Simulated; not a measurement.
# Ni5Eu, a composed functional: a self-consistent calculation at fixed positions

Program: an electronic-structure code (development build), plane waves with its own PAW datasets. The cell is strained, with displaced atoms. It was generated, and needn't be a real material.

## Input

Lengths are in Å, energies in eV and positions fractional. Keys for the starting density, mixing and convergence are left out.

```yaml
crystal:
  lattice:
    - [2.358894, 4.190915, -0.06101]
    - [-2.441273, 4.238476, 0.04967]
    - [-0.088432, -0.005231, 3.858366]
  atoms:
    - { symbol: Ni, position: [0.337817, 0.368274, 0.046225] }
    - { symbol: Ni, position: [0.677578, 0.60731, 0.02037] }
    - { symbol: Eu, position: [0.05899, 0.972814, 0.016798] }
    - { symbol: Ni, position: [0.498102, 0.504096, 0.522934] }
    - { symbol: Ni, position: [0.50119, 0.001231, 0.491252] }
    - { symbol: Ni, position: [0.016108, 0.481052, 0.52633] }
kpoints:
  mp_grid: { grid: [4, 4, 5], shift: [0.5, 0.0, 0.5] }
magnetization:
  spin_polarized: false
scf:
  occupations: { method: fermi_dirac }
hamiltonian:
  pseudopotentials: { kind: paw }
  xc: { exchange: r2scan, correlation: pbe }
basis:
  ecutwfc: 500
```

## Result

- Free energy: -37995.8044 eV per cell, -6332.6341 eV per atom (its zero depends on the PAW datasets)
- Energy extrapolated to zero smearing: -37995.6948 eV per cell
- Valence electrons: 107
- k-points at the start of the run: 40
- Spin: not polarised

Electrons near each atom are the smooth valence density's integral over a sphere (radii in Å: Ni 1.38, Eu 1.40). The spheres may overlap, only waves up to 11 Å⁻¹ are summed, and the values aren't ionic charges.

| Atom | Electrons |
|---|---|
| Ni 1 | 18.18 |
| Ni 2 | 18.13 |
| Eu 3 | 14.91 |
| Ni 4 | 18.21 |
| Ni 5 | 17.92 |
| Ni 6 | 18.04 |

Long-wave Fourier components of the smooth valence density, as its integral over the cell times exp(-iG·r), in electrons:

| h k l | d, Å | Re | Im |
|---|---|---|---|
| 1 1 0 | 4.214 | -11.1 | -2.93 |
| 0 1 0 | 4.204 | -25.9 | -1.20 |
| 1 0 0 | 4.133 | -19.1 | -5.34 |
| 0 0 1 | 3.855 | -3.83 | -3.67 |
| 0 1 1 | 2.898 | 1.58 | -0.12 |
| 1 0 -1 | 2.879 | 11.3 | -3.78 |
| 1 1 -1 | 2.849 | 13.9 | -3.11 |
| 1 1 1 | 2.840 | 17.7 | -1.28 |
| 0 1 -1 | 2.788 | 4.11 | 3.51 |
| 1 0 1 | 2.763 | 7.29 | 2.00 |
| 1 2 0 | 2.445 | 15.7 | 4.34 |
| 2 1 0 | 2.403 | 17.6 | -3.75 |
| 1 -1 0 | 2.398 | 17.2 | -3.60 |
| 2 2 0 | 2.107 | 19.3 | -3.78 |

This state isn't known to be the ground state.
